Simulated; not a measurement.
# RbO8AuSe2, a composed functional: a self-consistent calculation at fixed positions

Program: an electronic-structure code (development build), plane waves with its own PAW datasets. The cell is strained, with displaced atoms. It was generated, and needn't be a real material.

## Input

Lengths are in Å, energies in eV and positions fractional. Keys for the starting density, mixing and convergence are left out.

```yaml
crystal:
  lattice:
    - [-0.001104, 5.259767, -0.008971]
    - [5.395962, -2.631023, 0.013606]
    - [3.282944, 0.010665, -6.654687]
  atoms:
    - { symbol: Rb, position: [0.495086, 0.996159, 0.501151] }
    - { symbol: O, position: [0.680575, 0.349853, 0.075124] }
    - { symbol: O, position: [0.321014, 0.650618, 0.923368] }
    - { symbol: Au, position: [0.001994, 0.998074, 0.000364] }
    - { symbol: O, position: [0.365457, 0.22617, 0.789349] }
    - { symbol: O, position: [0.133674, 0.765697, 0.213886] }
    - { symbol: O, position: [0.630219, 0.76296, 0.210191] }
    - { symbol: O, position: [0.870895, 0.245841, 0.790919] }
    - { symbol: Se, position: [0.700627, 0.398428, 0.835768] }
    - { symbol: Se, position: [0.30099, 0.607081, 0.156146] }
    - { symbol: O, position: [0.851037, 0.705296, 0.673472] }
    - { symbol: O, position: [0.145339, 0.292327, 0.328359] }
kpoints:
  mp_grid: { grid: [4, 4, 3], shift: [0.5, 0.5, 0.5] }
magnetization:
  spin_polarized: false
scf:
  occupations: { method: fermi_dirac }
  lower_state_search: "off"
hamiltonian:
  pseudopotentials: { kind: paw }
  xc: { exchange: { slater: 0.39, rpw86: 0.61 }, correlation: pbesol }
basis:
  ecutwfc: 420
```

## Result

- Free energy: -31707.2118 eV per cell, -2642.2676 eV per atom (its zero depends on the PAW datasets)
- Energy extrapolated to zero smearing: -31707.2112 eV per cell
- Valence electrons: 108
- k-points at the start of the run: 24
- Spin: not polarised

Electrons near each atom are the smooth valence density's integral over a sphere (radii in Å: Rb 1.40, O 0.95, Au 1.40, Se 1.40). The spheres may overlap, only waves up to 11 Å⁻¹ are summed, and the values aren't ionic charges.

| Atom | Electrons |
|---|---|
| Rb 1 | 7.43 |
| O 2 | 5.68 |
| O 3 | 5.72 |
| Au 4 | 18.03 |
| O 5 | 5.72 |
| O 6 | 5.72 |
| O 7 | 5.72 |
| O 8 | 5.79 |
| Se 9 | 18.22 |
| Se 10 | 17.96 |
| O 11 | 5.82 |
| O 12 | 5.74 |

Long-wave Fourier components of the smooth valence density, as its integral over the cell times exp(-iG·r), in electrons:

| h k l | d, Å | Re | Im |
|---|---|---|---|
| 0 0 1 | 6.660 | 35.0 | 0.43 |
| 0 1 1 | 5.140 | 15.0 | -0.15 |
| 0 1 0 | 4.843 | -6.46 | 0.66 |
| 1 -1 0 | 4.626 | 1.18 | -0.78 |
| 1 0 0 | 4.619 | 2.75 | -0.43 |
| 1 0 1 | 4.242 | -13.8 | -0.34 |
| 1 -1 -1 | 4.233 | -15.0 | 0.30 |
| 0 1 2 | 3.578 | 45.6 | 0.59 |
| 1 -1 1 | 3.476 | 28.1 | -0.09 |
| 1 0 -1 | 3.465 | 28.6 | -0.34 |
| 0 0 2 | 3.330 | -8.69 | -0.28 |
| 0 1 -1 | 3.288 | -22.7 | 0.94 |
| 1 0 2 | 3.024 | -0.64 | -0.44 |
| 1 -1 -2 | 3.016 | -0.76 | 0.88 |

This state isn't known to be the ground state.
